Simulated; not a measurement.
# Zn4Nd2, a composed functional: a self-consistent calculation at fixed positions

Program: an electronic-structure code (development build), plane waves with its own PAW datasets. The cell is a known structure type with other elements put in, at an estimated volume. It was generated, and needn't be a real material.

## Input

Lengths are in Å, energies in eV and positions fractional. Keys for the starting density, mixing and convergence are left out.

```yaml
crystal:
  lattice:
    - [-2.292262, 3.732216, 3.797892]
    - [4.584524, 0.0, 0.0]
    - [2.292262, 3.732216, -3.797892]
  atoms:
    - { symbol: Zn, position: [0.221, 0.164, 0.893] }
    - { symbol: Zn, position: [0.607, 0.164, 0.279] }
    - { symbol: Zn, position: [0.779, 0.836, 0.107] }
    - { symbol: Zn, position: [0.393, 0.836, 0.721] }
    - { symbol: Nd, position: [0.794, 0.544, 0.706] }
    - { symbol: Nd, position: [0.206, 0.456, 0.294] }
kpoints:
  mp_grid: { grid: [4, 5, 4], shift: [0.0, 0.5, 0.0] }
magnetization:
  spin_polarized: false
scf:
  occupations: { method: fermi_dirac }
  lower_state_search: "off"
hamiltonian:
  pseudopotentials: { kind: paw }
  xc: { exchange: slater, correlation: pbe }
basis:
  ecutwfc: 420
```

## Result

- Free energy: -27001.8540 eV per cell, -4500.3090 eV per atom (its zero depends on the PAW datasets)
- Energy extrapolated to zero smearing: -27001.2298 eV per cell
- Valence electrons: 76
- k-points at the start of the run: 27
- Spin: not polarised

Electrons near each atom are the smooth valence density's integral over a sphere (radii in Å: Zn 1.40, Nd 1.40). The spheres may overlap, only waves up to 11 Å⁻¹ are summed, and the values aren't ionic charges.

| Atom | Electrons |
|---|---|
| Zn 1 | 11.27 |
| Zn 2 | 11.27 |
| Zn 3 | 11.27 |
| Zn 4 | 11.27 |
| Nd 5 | 11.47 |
| Nd 6 | 11.47 |

Long-wave Fourier components of the smooth valence density, as its integral over the cell times exp(-iG·r), in electrons:

| h k l | d, Å | Re | Im |
|---|---|---|---|
| 0 0 1 | 5.324 | 6.95 | 0.00 |
| 1 0 0 | 5.324 | -6.95 | 0.00 |
| 0 1 0 | 3.925 | 3.19 | 0.00 |
| 1 -1 -1 | 3.925 | 3.19 | 0.00 |
| 1 0 -1 | 3.798 | -3.51 | 0.00 |
| 1 0 1 | 3.732 | 11.9 | 0.00 |
| 0 1 -1 | 2.723 | 15.8 | 0.00 |
| 1 1 0 | 2.723 | -15.8 | 0.00 |
| 1 -1 -2 | 2.723 | 15.8 | 0.00 |
| 2 -1 -1 | 2.723 | -15.8 | 0.00 |
| 0 1 2 | 2.705 | 23.0 | 0.00 |
| 1 1 1 | 2.705 | 23.0 | 0.00 |
| 1 -1 1 | 2.705 | 23.0 | 0.00 |
| 2 -1 0 | 2.705 | 23.0 | 0.00 |

This state isn't known to be the ground state.
